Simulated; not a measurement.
# CoO2H2, RPBE with spin-orbit coupling: a self-consistent calculation at fixed positions

Program: an electronic-structure code (development build), plane waves with its own PAW datasets. The cell is a known structure type with other elements put in, at an estimated volume. It was generated, and needn't be a real material.

## Input

Lengths are in Å, energies in eV and positions fractional. Keys for the starting density, mixing and convergence are left out.

```yaml
crystal:
  lattice:
    - [1.53358833, 2.65626344, 0.0]
    - [-3.06718679, 0.0, 0.0]
    - [0.0, 0.0, 4.64510104]
  atoms:
    - { symbol: Co, position: [0.0, 0.0, 0.0], spin: 3, spin_axis: [-0.56184, -0.75638, -0.33501] }
    - { symbol: O, position: [0.66667, 0.33334, 0.2203] }
    - { symbol: O, position: [0.33333, 0.66666, 0.7797] }
    - { symbol: H, position: [0.66667, 0.33334, 0.413] }
    - { symbol: H, position: [0.33333, 0.66666, 0.587] }
kpoints:
  mp_grid: { grid: [7, 7, 4], shift: [0.0, 0.0, 0.0] }
magnetization:
  noncollinear: true
  spin_orbit: true
scf:
  occupations: { method: fermi_dirac, width: 0.0202 }
hamiltonian:
  pseudopotentials: { kind: paw_fr }
  xc: rpbe
basis:
  ecutwfc: 420
```

## Result

- Free energy: -6300.1557 eV per cell, -1260.0311 eV per atom (its zero depends on the PAW datasets)
- Energy extrapolated to zero smearing: -6300.1557 eV per cell
- Valence electrons: 31
- k-points at the start of the run: 99
- Spin: spinor wavefunctions
- Total spin moment of the cell: about (1.9, -1.2, -1.9) μB

Electrons near each atom are the smooth valence density's integral over a sphere (radii in Å: Co 1.39, O 0.95, H 0.66). The spheres may overlap, only waves up to 11 Å⁻¹ are summed, and the values aren't ionic charges. The spin moments are the program's own, under a smooth weight round each atom that overlaps its neighbours', so an atom can show some of a neighbour's spin and they needn't add up to the total.

| Atom | Electrons | Spin moment (x, y, z), μB |
|---|---|---|
| Co 1 | 16.82 | 1.62, -1.05, -1.66 |
| O 2 | 5.99 | 0.24, -0.15, -0.24 |
| O 3 | 5.99 | 0.24, -0.15, -0.24 |
| H 4 | 1.28 | 0.08, -0.05, -0.08 |
| H 5 | 1.28 | 0.08, -0.05, -0.08 |

Long-wave Fourier components of the smooth valence density, as its integral over the cell times exp(-iG·r), in electrons:

| h k l | d, Å | Re | Im |
|---|---|---|---|
| 0 0 1 | 4.645 | 15.4 | 0.00 |
| 0 1 0 | 2.656 | 7.17 | 0.00 |
| 1 0 0 | 2.656 | 7.13 | 0.00 |
| 1 -1 0 | 2.656 | 7.13 | 0.00 |
| 0 0 2 | 2.323 | 4.09 | 0.00 |
| 0 1 1 | 2.306 | 3.88 | 0.00 |
| 0 1 -1 | 2.306 | 17.0 | 0.00 |
| 1 0 1 | 2.306 | 17.0 | 0.00 |
| 1 0 -1 | 2.306 | 3.80 | 0.00 |
| 1 -1 1 | 2.306 | 3.80 | 0.00 |
| 1 -1 -1 | 2.306 | 17.0 | 0.00 |
| 0 1 2 | 1.748 | 9.72 | 0.00 |
| 0 1 -2 | 1.748 | 11.7 | 0.00 |
| 1 0 2 | 1.748 | 11.8 | 0.00 |

This state isn't known to be the ground state.
